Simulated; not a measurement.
# LaSi2Ni2, PBE +U: a self-consistent calculation at fixed positions

Program: an electronic-structure code (development build), plane waves with its own PAW datasets. The cell is a known structure type with other elements put in, at an estimated volume. It was generated, and needn't be a real material.

## Input

Lengths are in Å, energies in eV and positions fractional. Keys for the starting density, mixing and convergence are left out.

```yaml
crystal:
  lattice:
    - [0.0, 3.966783, 0.0]
    - [3.966783, 0.0, 0.0]
    - [1.983392, 1.983392, -4.975756]
  atoms:
    - { symbol: La, position: [0.0, 0.0, 0.0] }
    - { symbol: Si, position: [0.38, 0.38, 0.24] }
    - { symbol: Si, position: [0.62, 0.62, 0.76] }
    - { symbol: Ni, position: [0.75, 0.25, 0.5], spin: 2, spin_axis: [0.60695, 0.61175, 0.50732] }
    - { symbol: Ni, position: [0.25, 0.75, 0.5], spin: 2, spin_axis: [0.89714, -0.43933, -0.0462] }
kpoints:
  mp_grid: { grid: [5, 5, 4], shift: [0.0, 0.0, 0.0] }
magnetization:
  noncollinear: true
  spin_orbit: false
scf:
  occupations: { method: fermi_dirac }
hamiltonian:
  pseudopotentials: { kind: paw }
  xc: pbe
  hubbard:
    projectors: all-electron-ortho-atomic
    sites: [{ species: Ni, l: d, u_eff: 1.33 }]
basis:
  ecutwfc: 420
```

## Result

- Free energy: -19203.5010 eV per cell, -3840.7002 eV per atom (its zero depends on the PAW datasets)
- Energy extrapolated to zero smearing: -19203.4355 eV per cell
- Valence electrons: 55
- k-points at the start of the run: 100
- Spin: spinor wavefunctions, with every site's spin moment under 0.01 μB

Electrons near each atom are the smooth valence density's integral over a sphere (radii in Å: La 1.40, Si 1.40, Ni 1.38). The spheres may overlap, only waves up to 11 Å⁻¹ are summed, and the values aren't ionic charges.

| Atom | Electrons |
|---|---|
| La 1 | 8.36 |
| Si 2 | 3.69 |
| Si 3 | 3.69 |
| Ni 4 | 17.85 |
| Ni 5 | 17.85 |

Eigenvalues of the Hubbard occupation matrices (spin and orbital together):

- Ni 4 3d: 0.87 0.87 0.89 0.89 0.89 0.89 0.89 0.89 0.91 0.91
- Ni 5 3d: 0.87 0.87 0.89 0.89 0.89 0.89 0.89 0.89 0.91 0.91

Long-wave Fourier components of the smooth valence density, as its integral over the cell times exp(-iG·r), in electrons:

| h k l | d, Å | Re | Im |
|---|---|---|---|
| 0 0 1 | 4.976 | -24.6 | 0.00 |
| 0 1 1 | 3.685 | 2.92 | 0.00 |
| 1 0 1 | 3.685 | 2.92 | 0.00 |
| 0 1 0 | 3.685 | 2.92 | 0.00 |
| 1 0 0 | 3.685 | 2.92 | 0.00 |
| 1 -1 0 | 2.805 | -21.1 | 0.00 |
| 1 1 1 | 2.805 | -21.1 | 0.00 |
| 0 1 2 | 2.545 | 3.62 | 0.00 |
| 1 0 2 | 2.545 | 3.62 | 0.00 |
| 0 1 -1 | 2.545 | 3.62 | 0.00 |
| 1 0 -1 | 2.545 | 3.62 | 0.00 |
| 0 0 2 | 2.488 | 26.2 | 0.00 |
| 1 1 2 | 2.443 | 26.9 | 0.00 |
| 1 -1 1 | 2.443 | 26.9 | 0.00 |

This state isn't known to be the ground state.
